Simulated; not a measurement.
# Sc, r2SCAN: a self-consistent calculation at fixed positions

Program: an electronic-structure code (development build), plane waves with its own PAW datasets. The system is an isolated atom, molecule or cluster in a periodic box.

## Input

Lengths are in Å, energies in eV and positions fractional. Keys for the starting density, mixing and convergence are left out.

```yaml
crystal:
  lattice:
    - [9.302562, 0.0, 0.0]
    - [0.0, 8.897097, 0.0]
    - [0.0, 0.0, 11.762455]
  atoms:
    - { symbol: Sc, position: [0.179616, 0.121311, 0.026084] }
kpoints:
  mp_grid: { grid: [1, 1, 1], shift: [0.0, 0.0, 0.0] }
magnetization:
  spin_polarized: false
scf:
  occupations: { method: fermi_dirac }
  lower_state_search: "off"
hamiltonian:
  pseudopotentials: { kind: paw }
  xc: r2scan
basis:
  ecutwfc: 500
```

## Result

- Free energy: -2136.0065 eV per cell, -2136.0065 eV per atom (its zero depends on the PAW datasets)
- Energy extrapolated to zero smearing: -2135.8793 eV per cell
- Valence electrons: 11
- k-points at the start of the run: 1
- Spin: not polarised

Electrons near each atom are the smooth valence density's integral over a sphere (radii in Å: Sc 1.40). The spheres may overlap, only waves up to 11 Å⁻¹ are summed, and the values aren't ionic charges.

| Atom | Electrons |
|---|---|
| Sc 1 | 9.16 |

Long-wave Fourier components of the smooth valence density, as its integral over the cell times exp(-iG·r), in electrons:

| h k l | d, Å | Re | Im |
|---|---|---|---|
| 0 0 1 | 11.762 | 10.2 | -1.69 |
| 1 0 0 | 9.303 | 4.30 | -9.08 |
| 0 1 0 | 8.897 | 7.21 | -6.88 |
| 1 0 1 | 7.296 | 2.63 | -9.19 |
| 1 0 -1 | 7.296 | 5.44 | -7.85 |
| 0 1 1 | 7.096 | 5.70 | -7.58 |
| 0 1 -1 | 7.096 | 7.83 | -5.34 |
| 1 1 0 | 6.430 | -2.90 | -8.75 |
| 1 -1 0 | 6.430 | 8.61 | -3.30 |
| 0 0 2 | 5.881 | 8.51 | -2.89 |
| 1 1 1 | 5.642 | -4.11 | -7.81 |
| 1 1 -1 | 5.642 | -1.37 | -8.72 |
| 1 -1 1 | 5.642 | 7.62 | -4.46 |
| 1 -1 -1 | 5.642 | 8.65 | -1.78 |

This state isn't known to be the ground state.
